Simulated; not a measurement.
# Ni2S2Tl, r2SCAN: a self-consistent calculation at fixed positions

Program: an electronic-structure code (development build), plane waves with its own PAW datasets. The cell is strained, with displaced atoms. It was generated, and needn't be a real material.

## Input

Lengths are in Å, energies in eV and positions fractional. Keys for the starting density, mixing and convergence are left out.

```yaml
crystal:
  lattice:
    - [0.041371, 3.737562, 0.011998]
    - [3.656126, 0.041371, -0.017052]
    - [1.877461, 1.869264, -6.403204]
  atoms:
    - { symbol: Ni, position: [0.760346, 0.193986, 0.514194] }
    - { symbol: Ni, position: [0.21448, 0.794063, 0.464463] }
    - { symbol: S, position: [0.385909, 0.376864, 0.239611] }
    - { symbol: S, position: [0.677457, 0.586121, 0.720678] }
    - { symbol: Tl, position: [0.972365, 0.954927, 0.016742] }
kpoints:
  mp_grid: { grid: [5, 5, 3], shift: [0.5, 0.0, 0.5] }
magnetization:
  spin_polarized: false
scf:
  occupations: { method: fermi_dirac }
  lower_state_search: "off"
hamiltonian:
  pseudopotentials: { kind: paw }
  xc: r2scan
basis:
  ecutwfc: 500
```

## Result

- Free energy: -24961.5698 eV per cell, -4992.3140 eV per atom (its zero depends on the PAW datasets)
- Energy extrapolated to zero smearing: -24961.4756 eV per cell
- Valence electrons: 61
- k-points at the start of the run: 38
- Spin: not polarised

Electrons near each atom are the smooth valence density's integral over a sphere (radii in Å: Ni 1.38, S 1.32, Tl 1.40). The spheres may overlap, only waves up to 11 Å⁻¹ are summed, and the values aren't ionic charges.

| Atom | Electrons |
|---|---|
| Ni 1 | 17.77 |
| Ni 2 | 17.79 |
| S 3 | 5.39 |
| S 4 | 5.40 |
| Tl 5 | 11.22 |

Long-wave Fourier components of the smooth valence density, as its integral over the cell times exp(-iG·r), in electrons:

| h k l | d, Å | Re | Im |
|---|---|---|---|
| 0 0 1 | 6.400 | -22.7 | -3.43 |
| 1 0 0 | 3.593 | 8.29 | 2.52 |
| 1 0 1 | 3.581 | -5.51 | -0.33 |
| 0 1 1 | 3.523 | -0.29 | 0.06 |
| 0 1 0 | 3.506 | 11.6 | 1.96 |
| 0 0 2 | 3.200 | 28.1 | 0.59 |
| 1 0 -1 | 2.820 | 10.1 | 0.55 |
| 1 0 2 | 2.802 | 21.0 | 2.40 |
| 0 1 2 | 2.789 | 10.1 | 1.89 |
| 0 1 -1 | 2.763 | -3.17 | 2.68 |
| 1 1 1 | 2.643 | -15.4 | -2.45 |
| 1 -1 0 | 2.584 | -13.2 | -2.75 |
| 1 1 2 | 2.445 | 28.2 | 7.22 |
| 1 1 0 | 2.441 | 28.6 | 5.17 |

This state isn't known to be the ground state.
